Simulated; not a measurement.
# I2Zn2O8H2, PBE: a self-consistent calculation at fixed positions

Program: an electronic-structure code (development build), plane waves with its own PAW datasets. The cell is strained, with displaced atoms. It was generated, and needn't be a real material.

## Input

Lengths are in Å, energies in eV and positions fractional. Keys for the starting density, mixing and convergence are left out.

```yaml
crystal:
  lattice:
    - [4.577266, -0.010274, 0.008696]
    - [2.300978, -5.514041, -0.015216]
    - [-0.009716, -0.022045, -6.192466]
  atoms:
    - { symbol: I, position: [0.768905, 0.386046, 0.643502] }
    - { symbol: I, position: [0.157994, 0.60908, 0.142776] }
    - { symbol: Zn, position: [0.465989, 0.003624, 0.896705] }
    - { symbol: Zn, position: [0.466427, 0.998823, 0.398326] }
    - { symbol: O, position: [0.706213, 0.111573, 0.646441] }
    - { symbol: O, position: [0.809476, 0.891872, 0.149036] }
    - { symbol: O, position: [0.041935, 0.317531, 0.425108] }
    - { symbol: O, position: [0.35436, 0.689115, 0.932199] }
    - { symbol: O, position: [0.571594, 0.320129, 0.428466] }
    - { symbol: O, position: [0.892937, 0.681849, 0.926616] }
    - { symbol: O, position: [0.206789, 0.176244, 0.14653] }
    - { symbol: O, position: [0.383409, 0.822514, 0.647479] }
    - { symbol: H, position: [0.033752, 0.330737, 0.140265] }
    - { symbol: H, position: [0.366404, 0.671532, 0.636069] }
kpoints:
  mp_grid: { grid: [4, 3, 3], shift: [0.0, 0.0, 0.5] }
magnetization:
  spin_polarized: false
scf:
  occupations: { method: fermi_dirac }
  lower_state_search: "off"
hamiltonian:
  pseudopotentials: { kind: paw }
  xc: pbe
basis:
  ecutwfc: 420
```

## Result

- Free energy: -26209.1271 eV per cell, -1872.0805 eV per atom (its zero depends on the PAW datasets)
- Energy extrapolated to zero smearing: -26209.0878 eV per cell
- Valence electrons: 108
- k-points at the start of the run: 19
- Spin: not polarised

Electrons near each atom are the smooth valence density's integral over a sphere (radii in Å: I 1.40, Zn 1.40, O 0.95, H 0.66). The spheres may overlap, only waves up to 11 Å⁻¹ are summed, and the values aren't ionic charges.

| Atom | Electrons |
|---|---|
| I 1 | 16.61 |
| I 2 | 16.55 |
| Zn 3 | 11.58 |
| Zn 4 | 11.61 |
| O 5 | 5.85 |
| O 6 | 5.80 |
| O 7 | 5.84 |
| O 8 | 5.86 |
| O 9 | 5.89 |
| O 10 | 5.88 |
| O 11 | 5.88 |
| O 12 | 5.90 |
| H 13 | 1.13 |
| H 14 | 1.18 |

Long-wave Fourier components of the smooth valence density, as its integral over the cell times exp(-iG·r), in electrons:

| h k l | d, Å | Re | Im |
|---|---|---|---|
| 0 0 1 | 6.192 | 0.01 | -0.09 |
| 0 1 0 | 5.509 | 3.33 | -0.42 |
| 1 1 0 | 4.234 | -11.2 | -1.14 |
| 1 0 0 | 4.220 | -11.2 | -1.41 |
| 0 1 1 | 4.130 | 1.11 | 24.5 |
| 0 1 -1 | 4.101 | -1.11 | 23.8 |
| 1 0 -1 | 3.497 | 25.2 | -4.29 |
| 1 1 -1 | 3.496 | -25.1 | 3.73 |
| 1 1 1 | 3.494 | 6.94 | 25.8 |
| 1 0 1 | 3.478 | -7.28 | -25.5 |
| 0 0 2 | 3.096 | 6.16 | -7.57 |
| 1 2 0 | 2.871 | -33.2 | -1.77 |
| 1 -1 0 | 2.858 | -33.6 | -1.26 |
| 0 2 0 | 2.754 | 4.00 | 0.09 |

This state isn't known to be the ground state.
